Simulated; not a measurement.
# Ce2V2O8, PBE: a self-consistent calculation at fixed positions

Program: an electronic-structure code (development build), plane waves with its own PAW datasets. The cell is a known structure type with other elements put in, then strained and with its atoms displaced. It was generated, and needn't be a real material.

## Input

Lengths are in Å, energies in eV and positions fractional. Keys for the starting density, mixing and convergence are left out.

```yaml
crystal:
  lattice:
    - [-3.540643, 3.604555, 3.206891]
    - [3.578073, -3.582632, 3.224232]
    - [3.574036, 3.616024, -3.182374]
  atoms:
    - { symbol: Ce, position: [0.878458, 0.133586, 0.738945] }
    - { symbol: Ce, position: [0.127801, 0.865999, 0.258508] }
    - { symbol: V, position: [0.626434, 0.375915, 0.255915] }
    - { symbol: V, position: [0.384102, 0.643921, 0.767197] }
    - { symbol: O, position: [0.656676, 0.209809, 0.436991] }
    - { symbol: O, position: [0.20707, 0.268837, 0.557301] }
    - { symbol: O, position: [0.269294, 0.204296, 0.06575] }
    - { symbol: O, position: [0.221547, 0.651208, 0.953102] }
    - { symbol: O, position: [0.344087, 0.778921, 0.557438] }
    - { symbol: O, position: [0.803957, 0.363827, 0.06471] }
    - { symbol: O, position: [0.72307, 0.802705, 0.934384] }
    - { symbol: O, position: [0.786598, 0.715693, 0.431571] }
kpoints:
  mp_grid: { grid: [4, 4, 4], shift: [0.0, 0.5, 0.5] }
magnetization:
  spin_polarized: false
scf:
  occupations: { method: fermi_dirac }
  lower_state_search: "off"
hamiltonian:
  pseudopotentials: { kind: paw }
  xc: pbe
basis:
  ecutwfc: 420
```

## Result

- Free energy: -23530.8878 eV per cell, -1960.9073 eV per atom (its zero depends on the PAW datasets)
- Energy extrapolated to zero smearing: -23530.6456 eV per cell
- Valence electrons: 98
- k-points at the start of the run: 32
- Spin: not polarised

Electrons near each atom are the smooth valence density's integral over a sphere (radii in Å: Ce 1.40, V 1.40, O 0.95). The spheres may overlap, only waves up to 11 Å⁻¹ are summed, and the values aren't ionic charges.

| Atom | Electrons |
|---|---|
| Ce 1 | 9.39 |
| Ce 2 | 9.41 |
| V 3 | 14.84 |
| V 4 | 14.93 |
| O 5 | 5.78 |
| O 6 | 5.68 |
| O 7 | 5.71 |
| O 8 | 5.80 |
| O 9 | 5.77 |
| O 10 | 5.72 |
| O 11 | 5.78 |
| O 12 | 5.80 |

Long-wave Fourier components of the smooth valence density, as its integral over the cell times exp(-iG·r), in electrons:

| h k l | d, Å | Re | Im |
|---|---|---|---|
| 0 0 1 | 5.105 | -0.24 | -1.20 |
| 1 -1 0 | 5.058 | -1.93 | 0.90 |
| 1 0 0 | 4.818 | -6.10 | 0.03 |
| 0 1 0 | 4.810 | -6.31 | 1.03 |
| 0 1 -1 | 4.786 | 5.84 | 0.04 |
| 1 0 -1 | 4.754 | -6.95 | -0.67 |
| 1 -1 1 | 3.610 | -36.2 | 1.90 |
| 1 -1 -1 | 3.576 | 35.6 | 1.64 |
| 1 1 -1 | 3.215 | -2.20 | -0.39 |
| 1 0 1 | 2.903 | 12.9 | -1.69 |
| 0 1 1 | 2.892 | -14.7 | 2.66 |
| 0 1 -2 | 2.877 | 15.3 | 0.76 |
| 2 -1 0 | 2.874 | 13.9 | -0.63 |
| 1 -2 1 | 2.872 | 16.8 | 0.78 |

This state isn't known to be the ground state.
